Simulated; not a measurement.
# PrPb, a composed functional: a self-consistent calculation at fixed positions

Program: an electronic-structure code (development build), plane waves with its own PAW datasets. The cell is a known structure type with other elements put in, at an estimated volume. It was generated, and needn't be a real material.

## Input

Lengths are in Å, energies in eV and positions fractional. Keys for the starting density, mixing and convergence are left out.

```yaml
crystal:
  lattice:
    - [0.0, 3.22753, 3.22753]
    - [3.22753, 0.0, 3.22753]
    - [3.22753, 3.22753, 0.0]
  atoms:
    - { symbol: Pr, position: [0.0, 0.0, 0.0] }
    - { symbol: Pb, position: [0.5, 0.5, 0.5] }
kpoints:
  mp_grid: { grid: [5, 5, 5], shift: [0.0, 0.0, 0.0] }
magnetization:
  spin_polarized: false
scf:
  occupations: { method: gaussian, width: 0.1116 }
  lower_state_search: "off"
hamiltonian:
  pseudopotentials: { kind: paw }
  xc: { exchange: { pbe: 0.36, slater: 0.64 }, correlation: vwn5 }
basis:
  ecutwfc: 420
```

## Result

- Free energy: -18590.3183 eV per cell, -9295.1591 eV per atom (its zero depends on the PAW datasets)
- Energy extrapolated to zero smearing: -18590.2562 eV per cell
- Valence electrons: 27
- k-points at the start of the run: 10
- Spin: not polarised

Electrons near each atom are the smooth valence density's integral over a sphere (radii in Å: Pr 1.40, Pb 1.40). The spheres may overlap, only waves up to 11 Å⁻¹ are summed, and the values aren't ionic charges.

| Atom | Electrons |
|---|---|
| Pr 1 | 10.38 |
| Pb 2 | 12.24 |

Long-wave Fourier components of the smooth valence density, as its integral over the cell times exp(-iG·r), in electrons:

| h k l | d, Å | Re | Im |
|---|---|---|---|
| 0 0 1 | 3.727 | -1.95 | 0.00 |
| 0 1 0 | 3.727 | -1.95 | 0.00 |
| 1 0 0 | 3.727 | -1.95 | 0.00 |
| 1 1 1 | 3.727 | -1.95 | 0.00 |
| 0 1 1 | 3.228 | 14.2 | 0.00 |
| 1 0 1 | 3.228 | 14.2 | 0.00 |
| 1 1 0 | 3.228 | 14.2 | 0.00 |
| 0 1 -1 | 2.282 | 8.70 | 0.00 |
| 1 0 -1 | 2.282 | 8.70 | 0.00 |
| 1 1 2 | 2.282 | 8.70 | 0.00 |
| 1 2 1 | 2.282 | 8.70 | 0.00 |
| 1 -1 0 | 2.282 | 8.70 | 0.00 |
| 2 1 1 | 2.282 | 8.70 | 0.00 |
| 0 1 2 | 1.946 | -1.69 | 0.00 |

This state isn't known to be the ground state.
